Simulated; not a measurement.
# GaK2Cl6, r2SCAN: a self-consistent calculation at fixed positions

Program: an electronic-structure code (development build), plane waves with its own PAW datasets. The cell is a known structure type with other elements put in, then strained and with its atoms displaced. It was generated, and needn't be a real material.

## Input

Lengths are in Å, energies in eV and positions fractional. Keys for the starting density, mixing and convergence are left out.

```yaml
crystal:
  lattice:
    - [-0.040981, 4.909796, 4.77685]
    - [4.797903, -0.002359, 4.738228]
    - [4.807203, 4.880474, -0.011659]
  atoms:
    - { symbol: Ga, position: [0.071015, 0.950826, 0.003212] }
    - { symbol: K, position: [0.285044, 0.263676, 0.213721] }
    - { symbol: K, position: [0.751941, 0.73538, 0.776973] }
    - { symbol: Cl, position: [0.782837, 0.264344, 0.203278] }
    - { symbol: Cl, position: [0.215835, 0.792353, 0.286893] }
    - { symbol: Cl, position: [0.252228, 0.714507, 0.769455] }
    - { symbol: Cl, position: [0.774262, 0.22174, 0.767033] }
    - { symbol: Cl, position: [0.268745, 0.242815, 0.720489] }
    - { symbol: Cl, position: [0.83912, 0.709128, 0.23395] }
kpoints:
  mp_grid: { grid: [3, 3, 3], shift: [0.5, 0.5, 0.5] }
magnetization:
  spin_polarized: false
scf:
  occupations: { method: fermi_dirac }
  lower_state_search: "off"
hamiltonian:
  pseudopotentials: { kind: paw }
  xc: r2scan
basis:
  ecutwfc: 500
```

## Result

- Free energy: -13389.5859 eV per cell, -1487.7318 eV per atom (its zero depends on the PAW datasets)
- Energy extrapolated to zero smearing: -13389.4678 eV per cell
- Valence electrons: 73
- k-points at the start of the run: 14
- Spin: not polarised

Electrons near each atom are the smooth valence density's integral over a sphere (radii in Å: Ga 1.40, K 1.40, Cl 1.28). The spheres may overlap, only waves up to 11 Å⁻¹ are summed, and the values aren't ionic charges.

| Atom | Electrons |
|---|---|
| Ga 1 | 12.24 |
| K 2 | 7.82 |
| K 3 | 7.81 |
| Cl 4 | 6.15 |
| Cl 5 | 6.28 |
| Cl 6 | 6.23 |
| Cl 7 | 6.13 |
| Cl 8 | 6.19 |
| Cl 9 | 6.23 |

Long-wave Fourier components of the smooth valence density, as its integral over the cell times exp(-iG·r), in electrons:

| h k l | d, Å | Re | Im |
|---|---|---|---|
| 1 0 0 | 5.615 | 14.3 | -5.56 |
| 0 0 1 | 5.571 | 15.3 | 0.10 |
| 0 1 0 | 5.555 | 8.95 | 2.95 |
| 1 1 1 | 5.552 | 11.2 | -1.62 |
| 1 0 1 | 4.896 | 6.50 | -4.54 |
| 0 1 1 | 4.823 | 6.61 | 1.95 |
| 1 1 0 | 4.763 | 8.06 | 1.43 |
| 1 -1 0 | 3.447 | 9.27 | -10.8 |
| 1 1 2 | 3.425 | 12.5 | 0.30 |
| 2 1 1 | 3.424 | 11.7 | -4.12 |
| 1 0 -1 | 3.407 | 12.2 | 1.37 |
| 0 1 -1 | 3.405 | 11.1 | 1.59 |
| 1 2 1 | 3.371 | 11.8 | -2.91 |
| 2 0 1 | 2.954 | 6.02 | -8.46 |

This state isn't known to be the ground state.
